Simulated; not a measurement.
# O10V4Li2, r2SCAN: a self-consistent calculation at fixed positions

Program: an electronic-structure code (development build), plane waves with its own PAW datasets. The cell matches entry 1529744 of the Crystallography Open Database, at 1.000 times its volume per atom.

## Input

Lengths are in Å, energies in eV and positions fractional. Keys for the starting density, mixing and convergence are left out.

```yaml
crystal:
  lattice:
    - [-11.2423, 0.0, 0.0]
    - [0.0, -4.9527, 1.8009]
    - [0.0, 4.9527, 1.8009]
  atoms:
    - { symbol: O, position: [0.8731, 0.9536, 0.0464] }
    - { symbol: O, position: [0.1269, 0.0464, 0.9536] }
    - { symbol: O, position: [0.3731, 0.0464, 0.9536] }
    - { symbol: O, position: [0.6269, 0.9536, 0.0464] }
    - { symbol: V, position: [0.599, 0.794, 0.206] }
    - { symbol: V, position: [0.401, 0.206, 0.794] }
    - { symbol: V, position: [0.099, 0.206, 0.794] }
    - { symbol: V, position: [0.901, 0.794, 0.206] }
    - { symbol: O, position: [0.9271, 0.2374, 0.7626] }
    - { symbol: O, position: [0.0729, 0.7626, 0.2374] }
    - { symbol: O, position: [0.4271, 0.7626, 0.2374] }
    - { symbol: O, position: [0.5729, 0.2374, 0.7626] }
    - { symbol: Li, position: [0.25, 0.891, 0.109] }
    - { symbol: Li, position: [0.75, 0.109, 0.891] }
    - { symbol: O, position: [0.75, 0.7145, 0.2855] }
    - { symbol: O, position: [0.25, 0.2855, 0.7145] }
kpoints:
  mp_grid: { grid: [2, 5, 5], shift: [0.5, 0.0, 0.0] }
magnetization:
  spin_polarized: false
scf:
  occupations: { method: fermi_dirac }
  lower_state_search: "off"
hamiltonian:
  pseudopotentials: { kind: paw }
  xc: r2scan
basis:
  ecutwfc: 500
```

## Result

- Free energy: -17778.7959 eV per cell, -1111.1747 eV per atom (its zero depends on the PAW datasets)
- Energy extrapolated to zero smearing: -17778.7240 eV per cell
- Valence electrons: 118
- k-points at the start of the run: 9
- Spin: not polarised

Electrons near each atom are the smooth valence density's integral over a sphere (radii in Å: O 0.95, V 1.40, Li 1.40). The spheres may overlap, only waves up to 11 Å⁻¹ are summed, and the values aren't ionic charges.

| Atom | Electrons |
|---|---|
| O 1 | 5.73 |
| O 2 | 5.73 |
| O 3 | 5.73 |
| O 4 | 5.73 |
| V 5 | 14.05 |
| V 6 | 14.05 |
| V 7 | 14.05 |
| V 8 | 14.05 |
| O 9 | 5.81 |
| O 10 | 5.81 |
| O 11 | 5.81 |
| O 12 | 5.81 |
| Li 13 | 3.09 |
| Li 14 | 3.09 |
| O 15 | 5.76 |
| O 16 | 5.76 |

Long-wave Fourier components of the smooth valence density, as its integral over the cell times exp(-iG·r), in electrons:

| h k l | d, Å | Re | Im |
|---|---|---|---|
| 2 0 0 | 5.621 | 11.0 | 0.00 |
| 0 1 -1 | 4.953 | -48.0 | 0.00 |
| 1 1 -1 | 4.532 | -10.4 | 0.00 |
| 1 -1 1 | 4.532 | 10.4 | 0.00 |
| 2 1 -1 | 3.716 | -14.2 | 0.00 |
| 2 -1 1 | 3.716 | -14.2 | 0.00 |
| 0 0 1 | 3.385 | 30.5 | 0.00 |
| 0 1 0 | 3.385 | 30.5 | 0.00 |
| 1 0 1 | 3.241 | 21.5 | 0.00 |
| 1 0 -1 | 3.241 | -21.5 | 0.00 |
| 1 1 0 | 3.241 | -21.5 | 0.00 |
| 1 -1 0 | 3.241 | 21.5 | 0.00 |
| 3 1 -1 | 2.988 | -28.0 | 0.00 |
| 3 -1 1 | 2.988 | 28.0 | 0.00 |

This state isn't known to be the ground state.
